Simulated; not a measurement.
# Pr2As2O8, PBE: a self-consistent calculation at fixed positions

Program: an electronic-structure code (development build), plane waves with its own PAW datasets. The cell is a known structure type with other elements put in, then strained and with its atoms displaced. It was generated, and needn't be a real material.

## Input

Lengths are in Å, energies in eV and positions fractional. Keys for the starting density, mixing and convergence are left out.

```yaml
crystal:
  lattice:
    - [-3.475348, 3.43829, 3.045725]
    - [3.491679, -3.514399, 3.151434]
    - [3.47209, 3.511141, -3.132759]
  atoms:
    - { symbol: Pr, position: [0.873682, 0.120999, 0.753323] }
    - { symbol: Pr, position: [0.14033, 0.881466, 0.253317] }
    - { symbol: As, position: [0.6356, 0.383752, 0.242283] }
    - { symbol: As, position: [0.354644, 0.617792, 0.74175] }
    - { symbol: O, position: [0.27794, 0.200488, 0.069695] }
    - { symbol: O, position: [0.209039, 0.627811, 0.907908] }
    - { symbol: O, position: [0.64573, 0.22279, 0.426233] }
    - { symbol: O, position: [0.222302, 0.284458, 0.563834] }
    - { symbol: O, position: [0.724053, 0.787847, 0.927957] }
    - { symbol: O, position: [0.794754, 0.707586, 0.42321] }
    - { symbol: O, position: [0.348893, 0.788188, 0.575454] }
    - { symbol: O, position: [0.790966, 0.366129, 0.075089] }
kpoints:
  mp_grid: { grid: [4, 4, 4], shift: [0.5, 0.0, 0.0] }
magnetization:
  spin_polarized: false
scf:
  occupations: { method: fermi_dirac }
  lower_state_search: "off"
hamiltonian:
  pseudopotentials: { kind: paw }
  xc: pbe
basis:
  ecutwfc: 420
```

## Result

- Free energy: -28122.2629 eV per cell, -2343.5219 eV per atom (its zero depends on the PAW datasets)
- Energy extrapolated to zero smearing: -28121.7831 eV per cell
- Valence electrons: 104
- k-points at the start of the run: 32
- Spin: not polarised

Electrons near each atom are the smooth valence density's integral over a sphere (radii in Å: Pr 1.40, As 1.40, O 0.95). The spheres may overlap, only waves up to 11 Å⁻¹ are summed, and the values aren't ionic charges.

| Atom | Electrons |
|---|---|
| Pr 1 | 10.55 |
| Pr 2 | 10.60 |
| As 3 | 18.86 |
| As 4 | 18.74 |
| O 5 | 5.92 |
| O 6 | 6.21 |
| O 7 | 5.92 |
| O 8 | 5.95 |
| O 9 | 5.84 |
| O 10 | 6.06 |
| O 11 | 5.98 |
| O 12 | 6.10 |

Long-wave Fourier components of the smooth valence density, as its integral over the cell times exp(-iG·r), in electrons:

| h k l | d, Å | Re | Im |
|---|---|---|---|
| 1 -1 0 | 4.920 | -1.42 | -1.57 |
| 0 0 1 | 4.916 | -0.38 | 0.23 |
| 0 1 -1 | 4.682 | 9.66 | -0.75 |
| 0 1 0 | 4.641 | -9.93 | -0.20 |
| 1 0 -1 | 4.617 | -10.4 | 0.86 |
| 1 0 0 | 4.568 | -6.73 | -1.14 |
| 1 -1 -1 | 3.482 | 43.3 | 0.63 |
| 1 -1 1 | 3.474 | -42.0 | -0.92 |
| 1 1 -1 | 3.098 | 3.99 | -1.06 |
| 1 -2 1 | 2.807 | 16.3 | 0.50 |
| 1 -2 0 | 2.800 | 16.2 | 0.77 |
| 0 1 -2 | 2.800 | 16.2 | -1.90 |
| 1 0 -2 | 2.788 | 14.8 | -1.25 |
| 0 1 1 | 2.774 | -15.2 | -0.87 |

This state isn't known to be the ground state.
